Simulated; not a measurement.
# Cs2Cu2Hf2S6, r2SCAN: a self-consistent calculation at fixed positions

Program: an electronic-structure code (development build), plane waves with its own PAW datasets. The cell is a known structure type with other elements put in, then strained and with its atoms displaced. It was generated, and needn't be a real material.

## Input

Lengths are in Å, energies in eV and positions fractional. Keys for the starting density, mixing and convergence are left out.

```yaml
crystal:
  lattice:
    - [3.911112, 0.00376, -0.006363]
    - [1.948469, -7.378921, -0.012791]
    - [0.016719, -0.013396, -10.269233]
  atoms:
    - { symbol: Cs, position: [0.769834, 0.498166, 0.759827] }
    - { symbol: Cs, position: [0.292298, 0.506811, 0.248438] }
    - { symbol: Cu, position: [0.449105, 0.092761, 0.740177] }
    - { symbol: Cu, position: [0.479041, 0.938444, 0.244] }
    - { symbol: Hf, position: [0.998622, 0.989686, 0.002649] }
    - { symbol: Hf, position: [0.019968, 0.995664, 0.496831] }
    - { symbol: S, position: [0.035881, 0.88267, 0.746072] }
    - { symbol: S, position: [0.930657, 0.117241, 0.264637] }
    - { symbol: S, position: [0.358315, 0.221465, 0.922742] }
    - { symbol: S, position: [0.625139, 0.759677, 0.433277] }
    - { symbol: S, position: [0.578402, 0.743572, 0.04802] }
    - { symbol: S, position: [0.384504, 0.264091, 0.536656] }
kpoints:
  mp_grid: { grid: [5, 3, 2], shift: [0.0, 0.5, 0.5] }
magnetization:
  spin_polarized: false
scf:
  occupations: { method: fermi_dirac }
  lower_state_search: "off"
hamiltonian:
  pseudopotentials: { kind: paw }
  xc: r2scan
basis:
  ecutwfc: 500
```

## Result

- Free energy: -61550.9342 eV per cell, -5129.2445 eV per atom (its zero depends on the PAW datasets)
- Energy extrapolated to zero smearing: -61550.9328 eV per cell
- Valence electrons: 144
- k-points at the start of the run: 15
- Spin: not polarised

Electrons near each atom are the smooth valence density's integral over a sphere (radii in Å: Cs 1.40, Cu 1.40, Hf 1.40, S 1.32). The spheres may overlap, only waves up to 11 Å⁻¹ are summed, and the values aren't ionic charges.

| Atom | Electrons |
|---|---|
| Cs 1 | 6.72 |
| Cs 2 | 6.73 |
| Cu 3 | 18.75 |
| Cu 4 | 18.68 |
| Hf 5 | 23.58 |
| Hf 6 | 23.63 |
| S 7 | 5.38 |
| S 8 | 5.46 |
| S 9 | 5.50 |
| S 10 | 5.38 |
| S 11 | 5.36 |
| S 12 | 5.29 |

Long-wave Fourier components of the smooth valence density, as its integral over the cell times exp(-iG·r), in electrons:

| h k l | d, Å | Re | Im |
|---|---|---|---|
| 0 0 1 | 10.269 | -0.84 | -0.94 |
| 0 1 0 | 7.381 | 73.2 | -0.63 |
| 0 1 1 | 6.001 | 16.5 | 0.47 |
| 0 1 -1 | 5.986 | -17.4 | 4.83 |
| 0 0 2 | 5.135 | 2.48 | 0.55 |
| 0 1 2 | 4.220 | 17.1 | 2.86 |
| 0 1 -2 | 4.210 | 15.4 | 6.35 |
| 1 0 0 | 3.782 | 3.47 | -9.57 |
| 1 1 0 | 3.779 | 7.53 | -4.79 |
| 0 2 0 | 3.690 | 51.1 | -0.62 |
| 1 0 1 | 3.552 | 0.33 | 4.04 |
| 1 1 1 | 3.551 | -9.58 | -4.03 |
| 1 0 -1 | 3.546 | -0.30 | -0.07 |
| 1 1 -1 | 3.542 | 10.1 | 4.95 |

This state isn't known to be the ground state.
